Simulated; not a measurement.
# Cl8VZr6, PBE: a self-consistent calculation at fixed positions

Program: an electronic-structure code (development build), plane waves with its own PAW datasets. The cell is a known structure type with other elements put in, at an estimated volume. It was generated, and needn't be a real material.

## Input

Lengths are in Å, energies in eV and positions fractional. Keys for the starting density, mixing and convergence are left out.

```yaml
crystal:
  lattice:
    - [0.0, 5.37238, 5.37238]
    - [5.37238, 0.0, 5.37238]
    - [5.37238, 5.37238, 0.0]
  atoms:
    - { symbol: Cl, position: [0.25, 0.25, 0.25] }
    - { symbol: Cl, position: [0.75, 0.75, 0.75] }
    - { symbol: V, position: [0.0, 0.0, 0.0] }
    - { symbol: Zr, position: [0.5, 0.0, 0.0] }
    - { symbol: Zr, position: [0.5, 0.0, 0.5] }
    - { symbol: Zr, position: [0.0, 0.5, 0.5] }
    - { symbol: Zr, position: [0.0, 0.5, 0.0] }
    - { symbol: Zr, position: [0.5, 0.5, 0.0] }
    - { symbol: Zr, position: [0.0, 0.0, 0.5] }
    - { symbol: Cl, position: [0.755, 0.245, 0.245] }
    - { symbol: Cl, position: [0.245, 0.755, 0.245] }
    - { symbol: Cl, position: [0.245, 0.755, 0.755] }
    - { symbol: Cl, position: [0.755, 0.245, 0.755] }
    - { symbol: Cl, position: [0.245, 0.245, 0.755] }
    - { symbol: Cl, position: [0.755, 0.755, 0.245] }
kpoints:
  mp_grid: { grid: [3, 3, 3], shift: [0.0, 0.0, 0.0] }
magnetization:
  spin_polarized: false
scf:
  occupations: { method: fermi_dirac }
  lower_state_search: "off"
hamiltonian:
  pseudopotentials: { kind: paw }
  xc: pbe
basis:
  ecutwfc: 420
```

## Result

- Free energy: -36656.1017 eV per cell, -2443.7401 eV per atom (its zero depends on the PAW datasets)
- Energy extrapolated to zero smearing: -36655.8298 eV per cell
- Valence electrons: 141
- k-points at the start of the run: 4
- Spin: not polarised

Electrons near each atom are the smooth valence density's integral over a sphere (radii in Å: Cl 1.28, V 1.40, Zr 1.40). The spheres may overlap, only waves up to 11 Å⁻¹ are summed, and the values aren't ionic charges.

| Atom | Electrons |
|---|---|
| Cl 1 | 6.42 |
| Cl 2 | 6.42 |
| V 3 | 11.86 |
| Zr 4 | 10.04 |
| Zr 5 | 10.04 |
| Zr 6 | 10.04 |
| Zr 7 | 10.04 |
| Zr 8 | 10.04 |
| Zr 9 | 10.04 |
| Cl 10 | 6.35 |
| Cl 11 | 6.35 |
| Cl 12 | 6.35 |
| Cl 13 | 6.35 |
| Cl 14 | 6.35 |
| Cl 15 | 6.35 |

Long-wave Fourier components of the smooth valence density, as its integral over the cell times exp(-iG·r), in electrons:

| h k l | d, Å | Re | Im |
|---|---|---|---|
| 0 0 1 | 6.204 | 12.6 | 0.00 |
| 0 1 0 | 6.204 | 12.6 | 0.00 |
| 1 0 0 | 6.204 | 12.6 | 0.00 |
| 1 1 1 | 6.204 | 12.6 | 0.00 |
| 0 1 1 | 5.372 | -7.53 | 0.00 |
| 1 0 1 | 5.372 | -7.53 | 0.00 |
| 1 1 0 | 5.372 | -7.53 | 0.00 |
| 1 2 1 | 3.799 | -5.22 | 0.00 |
| 2 1 1 | 3.799 | -5.22 | 0.00 |
| 0 1 -1 | 3.799 | -5.22 | 0.00 |
| 1 0 -1 | 3.799 | -5.22 | 0.00 |
| 1 1 2 | 3.799 | -5.22 | 0.00 |
| 1 -1 0 | 3.799 | -5.22 | 0.00 |
| 0 1 2 | 3.240 | 8.55 | 0.00 |

This state isn't known to be the ground state.
